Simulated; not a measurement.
# Ge2Li2Al2, PBE: a self-consistent calculation at fixed positions

Program: an electronic-structure code (development build), plane waves with its own PAW datasets. The cell is strained, with displaced atoms. It was generated, and needn't be a real material.

## Input

Lengths are in Å, energies in eV and positions fractional. Keys for the starting density, mixing and convergence are left out.

```yaml
crystal:
  lattice:
    - [-2.965092, 0.026079, 2.981353]
    - [2.928332, 0.047984, 2.944593]
    - [0.021906, 5.936452, 0.074063]
  atoms:
    - { symbol: Ge, position: [0.0181, 0.975027, 0.488053] }
    - { symbol: Ge, position: [0.559404, 0.485707, 0.001257] }
    - { symbol: Li, position: [0.016202, 0.489702, 0.750244] }
    - { symbol: Li, position: [0.498896, 0.006838, 0.255884] }
    - { symbol: Al, position: [0.038134, 0.538577, 0.280094] }
    - { symbol: Al, position: [0.483694, 0.000548, 0.783114] }
kpoints:
  mp_grid: { grid: [4, 4, 3], shift: [0.0, 0.5, 0.5] }
magnetization:
  spin_polarized: false
scf:
  occupations: { method: fermi_dirac }
  lower_state_search: "off"
hamiltonian:
  pseudopotentials: { kind: paw }
  xc: pbe
basis:
  ecutwfc: 420
```

## Result

- Free energy: -10075.2521 eV per cell, -1679.2087 eV per atom (its zero depends on the PAW datasets)
- Energy extrapolated to zero smearing: -10075.2444 eV per cell
- Valence electrons: 40
- k-points at the start of the run: 24
- Spin: not polarised

Electrons near each atom are the smooth valence density's integral over a sphere (radii in Å: Ge 1.40, Li 1.40, Al 1.40). The spheres may overlap, only waves up to 11 Å⁻¹ are summed, and the values aren't ionic charges.

| Atom | Electrons |
|---|---|
| Ge 1 | 13.30 |
| Ge 2 | 13.24 |
| Li 3 | 2.99 |
| Li 4 | 3.03 |
| Al 5 | 2.23 |
| Al 6 | 2.07 |

Long-wave Fourier components of the smooth valence density, as the integral over the cell of the density times exp(-iG·r), in electrons:

| h k l | d, Å | Re | Im |
|---|---|---|---|
| 0 0 1 | 5.935 | -0.03 | -1.06 |
| 1 0 0 | 4.205 | 0.67 | 2.20 |
| 0 1 0 | 4.152 | -0.06 | 0.83 |
| 1 0 1 | 3.451 | -20.5 | 6.79 |
| 0 1 1 | 3.439 | -20.2 | -5.80 |
| 1 0 -1 | 3.411 | -20.3 | 3.24 |
| 0 1 -1 | 3.366 | -20.7 | 0.62 |
| 0 0 2 | 2.967 | 14.7 | 1.83 |
| 1 1 0 | 2.962 | 14.4 | -1.99 |
| 1 -1 0 | 2.946 | 13.4 | -6.74 |
| 1 1 1 | 2.677 | -0.13 | -3.73 |
| 1 -1 -1 | 2.647 | 0.04 | -0.90 |
| 1 -1 1 | 2.631 | -1.11 | -2.26 |
| 1 1 -1 | 2.624 | -0.42 | -2.15 |

This state isn't known to be the ground state.
